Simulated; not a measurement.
# Ge2O8Mn2Li4, a composed functional: a self-consistent calculation at fixed positions

Program: an electronic-structure code (development build), plane waves with its own PAW datasets. The cell is a slab in vacuum. It was generated, and needn't be a real material.

## Input

Lengths are in Å, energies in eV and positions fractional. Keys for the starting density, mixing and convergence are left out.

```yaml
crystal:
  lattice:
    - [6.738947, 0.0, 0.0]
    - [0.181865, 5.280435, 0.0]
    - [0.0, 0.0, 17.125543]
  atoms:
    - { symbol: Ge, position: [0.480716, 0.146293, 0.226614] }
    - { symbol: Ge, position: [0.98566, 0.800651, 0.092883] }
    - { symbol: O, position: [0.518184, 0.155571, 0.061996] }
    - { symbol: O, position: [0.989616, 0.774068, 0.196946] }
    - { symbol: O, position: [0.265531, 0.292839, 0.201476] }
    - { symbol: O, position: [0.217762, 0.641814, 0.056679] }
    - { symbol: O, position: [0.70327, 0.296548, 0.196386] }
    - { symbol: O, position: [0.794764, 0.649873, 0.059907] }
    - { symbol: Mn, position: [0.971075, 0.130327, 0.237286] }
    - { symbol: Mn, position: [0.490772, 0.782573, 0.093939] }
    - { symbol: Li, position: [0.240988, 0.317228, 0.097637] }
    - { symbol: Li, position: [0.221027, 0.606073, 0.227282] }
    - { symbol: Li, position: [0.716406, 0.328978, 0.089503] }
    - { symbol: Li, position: [0.722112, 0.590253, 0.235117] }
    - { symbol: O, position: [0.011673, 0.161747, 0.063954] }
    - { symbol: O, position: [0.487643, 0.803728, 0.216893] }
kpoints:
  mp_grid: { grid: [3, 4, 1], shift: [0.0, 0.0, 0.0] }
magnetization:
  spin_polarized: false
scf:
  occupations: { method: fermi_dirac }
  lower_state_search: "off"
hamiltonian:
  pseudopotentials: { kind: paw }
  xc: { exchange: { rpw86: 0.69, b88: 0.31 }, correlation: pbe }
basis:
  ecutwfc: 420
```

## Result

- Free energy: -21868.2467 eV per cell, -1366.7654 eV per atom (its zero depends on the PAW datasets)
- Energy extrapolated to zero smearing: -21867.8645 eV per cell
- Valence electrons: 118
- k-points at the start of the run: 7
- Spin: not polarised

Electrons near each atom are the smooth valence density's integral over a sphere (radii in Å: Ge 1.40, O 0.95, Mn 1.40, Li 1.40). The spheres may overlap, only waves up to 11 Å⁻¹ are summed, and the values aren't ionic charges.

| Atom | Electrons |
|---|---|
| Ge 1 | 14.37 |
| Ge 2 | 14.63 |
| O 3 | 5.49 |
| O 4 | 5.74 |
| O 5 | 5.83 |
| O 6 | 5.61 |
| O 7 | 5.74 |
| O 8 | 5.78 |
| Mn 9 | 14.13 |
| Mn 10 | 14.13 |
| Li 11 | 4.23 |
| Li 12 | 3.93 |
| Li 13 | 4.45 |
| Li 14 | 3.83 |
| O 15 | 5.51 |
| O 16 | 5.66 |

Long-wave Fourier components of the smooth valence density, as its integral over the cell times exp(-iG·r), in electrons:

| h k l | d, Å | Re | Im |
|---|---|---|---|
| 0 0 1 | 17.125 | 61.7 | -84.7 |
| 0 0 2 | 8.563 | -21.3 | -66.5 |
| 1 0 0 | 6.735 | 0.06 | 1.07 |
| 1 0 1 | 6.268 | 1.59 | 1.46 |
| 1 0 -1 | 6.268 | -0.05 | -0.73 |
| 0 0 3 | 5.708 | -23.7 | -7.62 |
| 1 0 2 | 5.294 | 3.07 | 0.56 |
| 1 0 -2 | 5.294 | 2.40 | -1.03 |
| 0 1 0 | 5.280 | 15.5 | 2.65 |
| 0 1 1 | 5.046 | -1.82 | -0.65 |
| 0 1 -1 | 5.046 | 9.26 | 27.3 |
| 0 1 2 | 4.495 | 1.85 | 16.3 |
| 0 1 -2 | 4.495 | -22.7 | 27.0 |
| 1 0 3 | 4.355 | 3.70 | -1.87 |

This state isn't known to be the ground state.
